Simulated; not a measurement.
# O3BaIr, PBE: a self-consistent calculation at fixed positions

Program: an electronic-structure code (development build), plane waves with its own PAW datasets. The cell is a crystal's, with a point defect. It was generated, and needn't be a real material.

## Input

Lengths are in Å, energies in eV and positions fractional. Keys for the starting density, mixing and convergence are left out.

```yaml
crystal:
  lattice:
    - [4.099199, 0.007795, 0.0351]
    - [0.007795, 4.115869, 0.006728]
    - [0.0351, 0.006728, 4.086108]
  atoms:
    - { symbol: O, position: [0.021108, 0.990507, 0.01802] }
    - { symbol: Ba, position: [0.496313, 0.499813, 0.527734] }
    - { symbol: O, position: [0.512228, 0.989181, 0.00304] }
    - { symbol: O, position: [0.977608, 0.478757, 0.006653] }
    - { symbol: Ir, position: [0.019975, 0.0117, 0.486173] }
kpoints:
  mp_grid: { grid: [5, 5, 5], shift: [0.5, 0.0, 0.5] }
magnetization:
  spin_polarized: false
scf:
  occupations: { method: gaussian, width: 0.0354 }
  lower_state_search: "off"
hamiltonian:
  pseudopotentials: { kind: paw }
  xc: pbe
basis:
  ecutwfc: 420
```

## Result

- Free energy: -19578.4421 eV per cell, -3915.6884 eV per atom (its zero depends on the PAW datasets)
- Energy extrapolated to zero smearing: -19578.4407 eV per cell
- Valence electrons: 45
- k-points at the start of the run: 63
- Spin: not polarised

Electrons near each atom are the smooth valence density's integral over a sphere (radii in Å: O 0.95, Ba 1.40, Ir 1.40). The spheres may overlap, only waves up to 11 Å⁻¹ are summed, and the values aren't ionic charges.

| Atom | Electrons |
|---|---|
| O 1 | 5.46 |
| Ba 2 | 7.54 |
| O 3 | 5.38 |
| O 4 | 5.38 |
| Ir 5 | 16.00 |

Long-wave Fourier components of the smooth valence density, as the integral over the cell of the density times exp(-iG·r), in electrons:

| h k l | d, Å | Re | Im |
|---|---|---|---|
| 0 1 0 | 4.116 | 12.0 | -0.96 |
| 1 0 0 | 4.099 | 11.8 | -1.23 |
| 0 0 1 | 4.086 | -2.66 | -1.04 |
| 1 0 1 | 2.919 | -2.50 | -0.29 |
| 1 1 0 | 2.910 | 8.24 | -3.24 |
| 0 1 1 | 2.904 | -2.41 | -1.10 |
| 1 -1 0 | 2.899 | 8.19 | -0.64 |
| 0 1 -1 | 2.895 | -2.30 | 2.46 |
| 1 0 -1 | 2.869 | -2.27 | 3.61 |
| 1 1 1 | 2.386 | -13.2 | -0.26 |
| 1 -1 1 | 2.375 | -13.3 | -0.35 |
| 1 1 -1 | 2.354 | -12.5 | 0.78 |
| 1 -1 -1 | 2.353 | -12.9 | 0.70 |
| 0 2 0 | 2.058 | 15.8 | 0.74 |

This state isn't known to be the ground state.
